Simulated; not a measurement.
# Co2Sb2S2, PBE: a self-consistent calculation at fixed positions

Program: an electronic-structure code (development build), plane waves with its own PAW datasets. The cell matches entry 9004093 of the Crystallography Open Database, at 1.046 times its volume per atom.

## Input

Lengths are in Å, energies in eV and positions fractional. Keys for the starting density, mixing and convergence are left out.

```yaml
crystal:
  lattice:
    - [4.946688, 0.0, 0.0]
    - [0.0, 5.940492, 0.0]
    - [0.0, 0.0, 3.662559]
  atoms:
    - { symbol: Co, position: [0.2806, 0.0, 0.0] }
    - { symbol: Co, position: [0.7194, 0.5, 0.5] }
    - { symbol: Sb, position: [0.0412, 0.374, 0.0] }
    - { symbol: Sb, position: [0.9588, 0.874, 0.5] }
    - { symbol: S, position: [0.454, 0.6337, 0.0] }
    - { symbol: S, position: [0.546, 0.1337, 0.5] }
kpoints:
  mp_grid: { grid: [4, 3, 5], shift: [0.5, 0.0, 0.5] }
magnetization:
  spin_polarized: false
scf:
  occupations: { method: fermi_dirac }
  lower_state_search: "off"
hamiltonian:
  pseudopotentials: { kind: paw }
  xc: pbe
basis:
  ecutwfc: 420
```

## Result

- Free energy: -25027.4624 eV per cell, -4171.2437 eV per atom (its zero depends on the PAW datasets)
- Energy extrapolated to zero smearing: -25027.4394 eV per cell
- Valence electrons: 76
- k-points at the start of the run: 12
- Spin: not polarised

Electrons near each atom are the smooth valence density's integral over a sphere (radii in Å: Co 1.39, Sb 1.40, S 1.32). The spheres may overlap, only waves up to 11 Å⁻¹ are summed, and the values aren't ionic charges.

| Atom | Electrons |
|---|---|
| Co 1 | 16.94 |
| Co 2 | 16.94 |
| Sb 3 | 13.17 |
| Sb 4 | 13.17 |
| S 5 | 5.38 |
| S 6 | 5.38 |

Long-wave Fourier components of the smooth valence density, as its integral over the cell times exp(-iG·r), in electrons:

| h k l | d, Å | Re | Im |
|---|---|---|---|
| 1 0 0 | 4.947 | 8.93 | 0.00 |
| 1 1 0 | 3.801 | -2.31 | -22.4 |
| 1 -1 0 | 3.801 | 2.31 | -22.4 |
| 0 1 1 | 3.118 | 9.27 | -8.90 |
| 0 1 -1 | 3.118 | 9.27 | -8.90 |
| 0 2 0 | 2.970 | 24.4 | 12.5 |
| 1 0 1 | 2.943 | 0.00 | -30.5 |
| 1 0 -1 | 2.943 | 0.00 | -30.5 |
| 1 1 1 | 2.638 | -12.5 | -13.7 |
| 1 1 -1 | 2.638 | -12.5 | -13.7 |
| 1 -1 1 | 2.638 | -12.5 | 13.7 |
| 1 -1 -1 | 2.638 | -12.5 | 13.7 |
| 1 2 0 | 2.546 | -4.08 | 18.3 |
| 1 -2 0 | 2.546 | -4.08 | -18.3 |

This state isn't known to be the ground state.
